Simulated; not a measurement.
# CuS, a composed functional: a self-consistent calculation at fixed positions

Program: an electronic-structure code (development build), plane waves with its own PAW datasets. The cell is a known structure type with other elements put in, then strained and with its atoms displaced. It was generated, and needn't be a real material.

## Input

Lengths are in Å, energies in eV and positions fractional. Keys for the starting density, mixing and convergence are left out.

```yaml
crystal:
  lattice:
    - [-0.019042, 2.422476, 2.455212]
    - [2.432117, -0.023901, 2.460071]
    - [2.42919, 2.424408, -0.020974]
  atoms:
    - { symbol: Cu, position: [0.992434, 0.029738, 0.974708], spin: 1.0 }
    - { symbol: S, position: [0.56573, 0.462458, 0.442014], spin: 0.0 }
kpoints:
  mp_grid: { grid: [4, 4, 4], shift: [0, 0, 0] }
magnetization:
  spin_polarized: true
scf:
  occupations: { method: fermi_dirac }
hamiltonian:
  pseudopotentials: { kind: paw }
  xc:
    exchange: pbe
    correlation: pbe
    exx: { coeff: 0.389, omega: 0.151 }
basis:
  ecutwfc: 420
```

## Result

The hybrid ran on the mesh above. Its free energy and density were then corrected to a 6×6×6 mesh, by adding the change that a PBE run showed between the two meshes.

- Free energy: -7526.3646 eV per cell, -3763.1823 eV per atom (its zero depends on the PAW datasets)
- Valence electrons: 25
- k-points at the start of the run: 36
- Spin: collinear
- Total spin moment of the cell: about 0.1 μB

Electrons near each atom are the smooth valence density's integral over a sphere (radii in Å: Cu 1.40, S 1.32). The spheres may overlap, only waves up to 11 Å⁻¹ are summed, and the values aren't ionic charges. The spin moments are the program's own, from other spheres that don't overlap.

| Atom | Electrons | Spin moment, μB |
|---|---|---|
| Cu 1 | 18.65 | 0.03 |
| S 2 | 5.39 | 0.07 |

Long-wave Fourier components of the smooth valence density, as the integral over the cell of the density times exp(-iG·r), in electrons:

| h k l | d, Å | Re | Im |
|---|---|---|---|
| 0 1 0 | 2.839 | 11.7 | -3.22 |
| 0 0 1 | 2.834 | 11.9 | 1.40 |
| 1 0 0 | 2.831 | 12.1 | 1.64 |
| 1 1 1 | 2.802 | 11.9 | -0.16 |
| 1 1 0 | 2.468 | 14.7 | -2.12 |
| 0 1 1 | 2.440 | 14.5 | 0.50 |
| 1 0 1 | 2.435 | 14.4 | 2.63 |
| 0 1 -1 | 1.743 | 9.90 | -3.50 |
| 1 0 -1 | 1.741 | 10.3 | -1.33 |
| 1 -1 0 | 1.732 | 10.1 | 2.19 |
| 1 2 1 | 1.729 | 10.2 | -1.57 |
| 2 1 1 | 1.724 | 10.3 | 0.62 |
| 1 1 2 | 1.716 | 10.1 | 1.92 |
| 1 1 -1 | 1.491 | 8.30 | -2.55 |

This state isn't known to be the ground state. The atoms' spin moments are those before the correction to the finer mesh.
